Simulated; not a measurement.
# Cu2F4, a composed functional +U: a self-consistent calculation at fixed positions

Program: an electronic-structure code (development build), plane waves with its own PAW datasets. The cell is a slab in vacuum. It was generated, and needn't be a real material.

## Input

Lengths are in Å, energies in eV and positions fractional. Keys for the starting density, mixing and convergence are left out.

```yaml
crystal:
  lattice:
    - [6.578072, 0.0, 0.0]
    - [0.455723, -3.238853, 0.0]
    - [0.0, 0.0, 19.11484152]
  atoms:
    - { symbol: Cu, position: [0.595445, 0.049118, 0.55309039], spin: 1.0 }
    - { symbol: Cu, position: [0.079092, 0.567945, 0.53814953], spin: -1.0 }
    - { symbol: F, position: [0.894271, 0.966277, 0.55531936] }
    - { symbol: F, position: [0.102836, 0.571007, 0.44468064] }
    - { symbol: F, position: [0.308518, 0.127027, 0.536538] }
    - { symbol: F, position: [0.592671, 0.464216, 0.47627876] }
kpoints:
  mp_grid: { grid: [3, 6, 1], shift: [0.5, 0.5, 0.0] }
magnetization:
  spin_polarized: true
scf:
  occupations: { method: fermi_dirac, width: 0.0481 }
hamiltonian:
  pseudopotentials: { kind: paw }
  xc: { exchange: r2scan, correlation: pbe }
  hubbard:
    projectors: all-electron-ortho-atomic
    sites: [{ species: Cu, l: d, u_eff: 3.3 }]
efield:
  axis: 3
  dipole_correction: true
  amplitude: 0.19
basis:
  ecutwfc: 500
```

## Result

- Free energy: -16493.9526 eV per cell, -2748.9921 eV per atom (its zero depends on the PAW datasets)
- Energy extrapolated to zero smearing: -16493.9457 eV per cell
- Valence electrons: 66
- k-points at the start of the run: 9
- Spin: collinear
- Total spin moment of the cell: about -0.1 μB

Electrons near each atom are the smooth valence density's integral over a sphere (radii in Å: Cu 1.40, F 0.96). The spheres may overlap, only waves up to 11 Å⁻¹ are summed, and the values aren't ionic charges. The spin moments are the program's own, from other spheres that don't overlap.

| Atom | Electrons | Spin moment, μB |
|---|---|---|
| Cu 1 | 18.40 | 0.62 |
| Cu 2 | 19.42 | -0.61 |
| F 3 | 6.84 | -0.01 |
| F 4 | 6.65 | -0.27 |
| F 5 | 6.73 | 0.03 |
| F 6 | 6.60 | 0.24 |

Long-wave Fourier components of the smooth valence density, as its integral over the cell times exp(-iG·r), in electrons:

| h k l | d, Å | Re | Im |
|---|---|---|---|
| 0 0 1 | 19.115 | -62.9 | 10.9 |
| 0 0 2 | 9.557 | 53.9 | -20.4 |
| 1 0 0 | 6.514 | 3.61 | -1.02 |
| 0 0 3 | 6.372 | -40.7 | 27.4 |
| 1 0 1 | 6.166 | -5.46 | 0.38 |
| 1 0 -1 | 6.166 | -1.37 | 2.00 |
| 1 0 2 | 5.383 | 6.40 | -0.37 |
| 1 0 -2 | 5.383 | -0.67 | -2.94 |
| 0 0 4 | 4.779 | 25.0 | -31.2 |
| 1 0 3 | 4.555 | -6.09 | 1.13 |
| 1 0 -3 | 4.555 | 2.01 | 3.44 |
| 1 0 4 | 3.853 | 4.47 | -2.57 |
| 1 0 -4 | 3.853 | -2.33 | -3.20 |
| 0 0 5 | 3.823 | -9.08 | 31.7 |

This state isn't known to be the ground state.
